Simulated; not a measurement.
# O3PbTi, BLYP +U with spin-orbit coupling: a self-consistent calculation at fixed positions

Program: an electronic-structure code (development build), plane waves with its own PAW datasets. The cell is strained, with displaced atoms. It was generated, and needn't be a real material.

## Input

Lengths are in Å, energies in eV and positions fractional. Keys for the starting density, mixing and convergence are left out.

```yaml
crystal:
  lattice:
    - [3.99221747, -0.0211878, -0.01348606]
    - [-0.0211878, 3.96238043, 0.00204032]
    - [-0.01428371, 0.002161, 4.2060615]
  atoms:
    - { symbol: O, position: [0.50285328, 0.01297511, 0.60717517] }
    - { symbol: O, position: [0.00050721, 0.49415201, 0.62966815] }
    - { symbol: O, position: [0.50355132, 0.49344726, 0.12134321] }
    - { symbol: Pb, position: [0.99621326, 0.00942543, 0.00502148] }
    - { symbol: Ti, position: [0.48168565, 0.48803456, 0.53936529], spin: 1, spin_axis: [-0.0034, 0.00051, 0.99999] }
kpoints:
  mp_grid: { grid: [5, 5, 4], shift: [0.0, 0.5, 0.5] }
magnetization:
  noncollinear: true
  spin_orbit: true
scf:
  occupations: { method: fermi_dirac }
hamiltonian:
  pseudopotentials: { kind: paw_fr }
  xc: blyp
  hubbard:
    projectors: all-electron-ortho-atomic
    sites: [{ species: Ti, l: d, u: 5.23, j: 0.44 }]
basis:
  ecutwfc: 420
```

## Result

- Free energy: -16188.0373 eV per cell, -3237.6075 eV per atom (its zero depends on the PAW datasets)
- Energy extrapolated to zero smearing: -16188.0373 eV per cell
- Valence electrons: 44
- k-points at the start of the run: 100
- Spin: spinor wavefunctions, with every site's spin moment under 0.01 μB

Electrons near each atom are the smooth valence density's integral over a sphere (radii in Å: O 0.95, Pb 1.40, Ti 1.40). The spheres may overlap, only waves up to 11 Å⁻¹ are summed, and the values aren't ionic charges.

| Atom | Electrons |
|---|---|
| O 1 | 5.72 |
| O 2 | 5.71 |
| O 3 | 5.72 |
| Pb 4 | 11.83 |
| Ti 5 | 11.80 |

Eigenvalues of the Hubbard occupation matrices (spin and orbital together):

- Ti 5 3d: 0.13 0.13 0.18 0.18 0.18 0.18 0.27 0.27 0.29 0.29

Long-wave Fourier components of the smooth valence density, as the integral over the cell of the density times exp(-iG·r), in electrons:

| h k l | d, Å | Re | Im |
|---|---|---|---|
| 0 0 1 | 4.206 | -2.71 | 5.26 |
| 1 0 0 | 3.992 | -4.22 | -0.57 |
| 0 1 0 | 3.962 | -4.28 | -2.03 |
| 1 0 -1 | 2.905 | 10.9 | -0.66 |
| 1 0 1 | 2.886 | 11.3 | 2.57 |
| 0 1 1 | 2.885 | 10.5 | 1.04 |
| 0 1 -1 | 2.883 | 9.84 | -0.32 |
| 1 -1 0 | 2.827 | 9.36 | 0.45 |
| 1 1 0 | 2.797 | 9.18 | 1.43 |
| 1 -1 -1 | 2.352 | 8.28 | 6.58 |
| 1 -1 1 | 2.341 | 7.89 | -6.24 |
| 1 1 -1 | 2.334 | 8.51 | 4.99 |
| 1 1 1 | 2.325 | 7.70 | -7.76 |
| 0 0 2 | 2.103 | 9.76 | -12.5 |

This state isn't known to be the ground state.
